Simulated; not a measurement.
# Ge2S8Cr4, a composed functional: a self-consistent calculation at fixed positions

Program: an electronic-structure code (development build), plane waves with its own PAW datasets. The cell is a known structure type with other elements put in, at an estimated volume. It was generated, and needn't be a real material.

## Input

Lengths are in Å, energies in eV and positions fractional. Keys for the starting density, mixing and convergence are left out.

```yaml
crystal:
  lattice:
    - [0.0, 5.03847265, 5.03847265]
    - [5.03847265, 0.0, 5.03847265]
    - [5.03847265, 5.03847265, 0.0]
  atoms:
    - { symbol: Ge, position: [0.0, 0.0, 0.0] }
    - { symbol: Ge, position: [0.25, 0.25, 0.25] }
    - { symbol: S, position: [0.375, 0.375, 0.375] }
    - { symbol: S, position: [0.375, 0.875, 0.875] }
    - { symbol: S, position: [0.375, 0.375, 0.875] }
    - { symbol: S, position: [0.875, 0.375, 0.875] }
    - { symbol: S, position: [0.875, 0.375, 0.375] }
    - { symbol: S, position: [0.875, 0.875, 0.875] }
    - { symbol: S, position: [0.375, 0.875, 0.375] }
    - { symbol: S, position: [0.875, 0.875, 0.375] }
    - { symbol: Cr, position: [0.625, 0.625, 0.625] }
    - { symbol: Cr, position: [0.125, 0.625, 0.625] }
    - { symbol: Cr, position: [0.625, 0.625, 0.125] }
    - { symbol: Cr, position: [0.625, 0.125, 0.625] }
kpoints:
  mp_grid: { grid: [3, 3, 3], shift: [0.0, 0.0, 0.0] }
magnetization:
  spin_polarized: false
scf:
  occupations: { method: fermi_dirac }
  lower_state_search: "off"
hamiltonian:
  pseudopotentials: { kind: paw }
  xc: { exchange: r2scan, correlation: pbe }
basis:
  ecutwfc: 500
```

## Result

- Free energy: -29382.8496 eV per cell, -2098.7750 eV per atom (its zero depends on the PAW datasets)
- Energy extrapolated to zero smearing: -29382.4937 eV per cell
- Valence electrons: 132
- k-points at the start of the run: 4
- Spin: not polarised

Electrons near each atom are the smooth valence density's integral over a sphere (radii in Å: Ge 1.40, S 1.32, Cr 1.40). The spheres may overlap, only waves up to 11 Å⁻¹ are summed, and the values aren't ionic charges.

| Atom | Electrons |
|---|---|
| Ge 1 | 13.51 |
| Ge 2 | 13.51 |
| S 3 | 5.51 |
| S 4 | 5.51 |
| S 5 | 5.51 |
| S 6 | 5.51 |
| S 7 | 5.51 |
| S 8 | 5.51 |
| S 9 | 5.51 |
| S 10 | 5.51 |
| Cr 11 | 13.07 |
| Cr 12 | 13.07 |
| Cr 13 | 13.07 |
| Cr 14 | 13.07 |

Long-wave Fourier components of the smooth valence density, as its integral over the cell times exp(-iG·r), in electrons:

| h k l | d, Å | Re | Im |
|---|---|---|---|
| 0 0 1 | 5.818 | -5.16 | 5.16 |
| 0 1 0 | 5.818 | -5.16 | 5.16 |
| 1 0 0 | 5.818 | -5.16 | 5.16 |
| 1 1 1 | 5.818 | -5.16 | -5.16 |
| 0 1 -1 | 3.563 | 20.6 | 0.00 |
| 1 0 -1 | 3.563 | 20.6 | 0.00 |
| 1 1 2 | 3.563 | 20.6 | 0.00 |
| 1 2 1 | 3.563 | 20.6 | 0.00 |
| 1 -1 0 | 3.563 | 20.6 | 0.00 |
| 2 1 1 | 3.563 | 20.6 | 0.00 |
| 0 1 2 | 3.038 | 23.0 | 23.0 |
| 0 2 1 | 3.038 | 23.0 | 23.0 |
| 1 0 2 | 3.038 | 23.0 | 23.0 |
| 1 1 -1 | 3.038 | 23.0 | -23.0 |

This state isn't known to be the ground state.
